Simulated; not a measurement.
# Na2C4Ag2N4, PBE: a self-consistent calculation at fixed positions

Program: an electronic-structure code (development build), plane waves with its own PAW datasets. The cell is disordered. It was generated, and needn't be a real material.

## Input

Lengths are in Å, energies in eV and positions fractional. Keys for the starting density, mixing and convergence are left out.

```yaml
crystal:
  lattice:
    - [5.547505, -0.235519, -0.898909]
    - [0.984982, 6.600845, 0.668467]
    - [0.866727, -1.116642, 6.272312]
  atoms:
    - { symbol: Na, position: [0.703733, 0.004818, 0.168949] }
    - { symbol: Na, position: [0.447932, 0.668417, 0.749867] }
    - { symbol: C, position: [0.893167, 0.63526, 0.355608] }
    - { symbol: C, position: [0.464181, 0.661699, 0.28934] }
    - { symbol: C, position: [0.127929, 0.733958, 0.104106] }
    - { symbol: C, position: [0.66308, 0.385977, 0.417357] }
    - { symbol: Ag, position: [0.915067, 0.9367, 0.666653] }
    - { symbol: Ag, position: [0.980122, 0.395328, 0.828029] }
    - { symbol: "N", position: [0.590618, 0.409468, 0.075783] }
    - { symbol: "N", position: [0.363366, 0.271123, 0.582544] }
    - { symbol: "N", position: [0.315336, 0.951217, 0.439135] }
    - { symbol: "N", position: [0.212048, 0.089139, 0.036904] }
kpoints:
  mp_grid: { grid: [3, 3, 3], shift: [0.5, 0.0, 0.5] }
magnetization:
  spin_polarized: false
scf:
  occupations: { method: fermi_dirac }
  lower_state_search: "off"
hamiltonian:
  pseudopotentials: { kind: paw }
  xc: pbe
basis:
  ecutwfc: 420
```

## Result

- Free energy: -20656.3640 eV per cell, -1721.3637 eV per atom (its zero depends on the PAW datasets)
- Energy extrapolated to zero smearing: -20656.1815 eV per cell
- Valence electrons: 92
- k-points at the start of the run: 14
- Spin: not polarised

Electrons near each atom are the smooth valence density's integral over a sphere (radii in Å: Na 1.40, C 1.06, Ag 1.40, N 1.02). The spheres may overlap, only waves up to 11 Å⁻¹ are summed, and the values aren't ionic charges.

| Atom | Electrons |
|---|---|
| Na 1 | 8.16 |
| Na 2 | 8.15 |
| C 3 | 2.96 |
| C 4 | 3.00 |
| C 5 | 2.95 |
| C 6 | 2.97 |
| Ag 7 | 17.74 |
| Ag 8 | 17.70 |
| N 9 | 4.19 |
| N 10 | 4.13 |
| N 11 | 4.14 |
| N 12 | 4.12 |

Long-wave Fourier components of the smooth valence density, as its integral over the cell times exp(-iG·r), in electrons:

| h k l | d, Å | Re | Im |
|---|---|---|---|
| 0 1 0 | 6.672 | 3.05 | 1.59 |
| 0 0 1 | 6.420 | 0.52 | 18.3 |
| 1 0 0 | 5.603 | 13.6 | 7.83 |
| 0 1 -1 | 4.753 | -11.6 | -2.18 |
| 0 1 1 | 4.509 | -6.35 | -12.6 |
| 1 1 0 | 4.487 | 5.51 | -1.41 |
| 1 0 -1 | 4.245 | 2.19 | -20.7 |
| 1 0 1 | 4.198 | 4.62 | 20.4 |
| 1 -1 0 | 4.118 | 4.30 | 7.45 |
| 1 1 -1 | 3.757 | -10.3 | -8.04 |
| 1 1 1 | 3.604 | 0.71 | -6.07 |
| 1 -1 1 | 3.505 | -24.2 | 12.6 |
| 1 -1 -1 | 3.428 | 1.24 | -0.13 |
| 0 2 0 | 3.336 | 15.2 | 16.8 |

This state isn't known to be the ground state.
